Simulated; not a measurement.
# H2Cl2, a composed functional: a self-consistent calculation at fixed positions

Program: an electronic-structure code (development build), plane waves with its own PAW datasets. The cell is a known structure type with other elements put in, at an estimated volume. It was generated, and needn't be a real material.

## Input

Lengths are in Å, energies in eV and positions fractional. Keys for the starting density, mixing and convergence are left out.

```yaml
crystal:
  lattice:
    - [1.758556, 3.045905, 0.0]
    - [-1.758556, 3.045905, 0.0]
    - [0.0, 0.0, 5.644832]
  atoms:
    - { symbol: H, position: [0.6667, 0.6666, 0.381] }
    - { symbol: H, position: [0.3334, 0.3333, 0.881] }
    - { symbol: Cl, position: [0.6667, 0.6666, 0.0] }
    - { symbol: Cl, position: [0.3334, 0.3333, 0.5] }
kpoints:
  mp_grid: { grid: [4, 4, 2], shift: [0, 0, 0] }
magnetization:
  spin_polarized: false
scf:
  occupations: { method: fermi_dirac }
hamiltonian:
  pseudopotentials: { kind: paw }
  xc: { preset: r2scan0, exx: 0.158 }
basis:
  ecutwfc: 500
```

## Result

The hybrid ran on the mesh above. Its free energy and density were then corrected to a 6×6×3 mesh, by adding the change that an r2SCAN run showed between the two meshes.

- Free energy: -2197.2195 eV per cell, -549.3049 eV per atom (its zero depends on the PAW datasets)
- Valence electrons: 16
- k-points at the start of the run: 14
- Spin: not polarised

Electrons near each atom are the smooth valence density's integral over a sphere (radii in Å: H 0.66, Cl 1.28). The spheres may overlap, only waves up to 11 Å⁻¹ are summed, and the values aren't ionic charges.

| Atom | Electrons |
|---|---|
| H 1 | 0.33 |
| H 2 | 0.33 |
| Cl 3 | 6.09 |
| Cl 4 | 6.09 |

Long-wave Fourier components of the smooth valence density, as its integral over the cell times exp(-iG·r), in electrons:

| h k l | d, Å | Re | Im |
|---|---|---|---|
| 0 1 0 | 3.046 | -4.00 | 0.00 |
| 1 0 0 | 3.046 | -4.00 | 0.00 |
| 1 1 0 | 3.046 | -3.99 | 0.00 |
| 0 0 2 | 2.822 | 6.35 | 0.83 |
| 0 1 1 | 2.681 | 0.46 | 4.51 |
| 0 1 -1 | 2.681 | -0.46 | 4.51 |
| 1 0 1 | 2.681 | 0.46 | 4.51 |
| 1 0 -1 | 2.681 | -0.46 | 4.51 |
| 1 1 1 | 2.681 | -0.46 | -4.51 |
| 1 1 -1 | 2.681 | 0.46 | -4.51 |
| 0 1 2 | 2.070 | -1.56 | -0.23 |
| 0 1 -2 | 2.070 | -1.56 | 0.23 |
| 1 0 2 | 2.070 | -1.56 | -0.23 |
| 1 0 -2 | 2.070 | -1.56 | 0.23 |

This state isn't known to be the ground state.
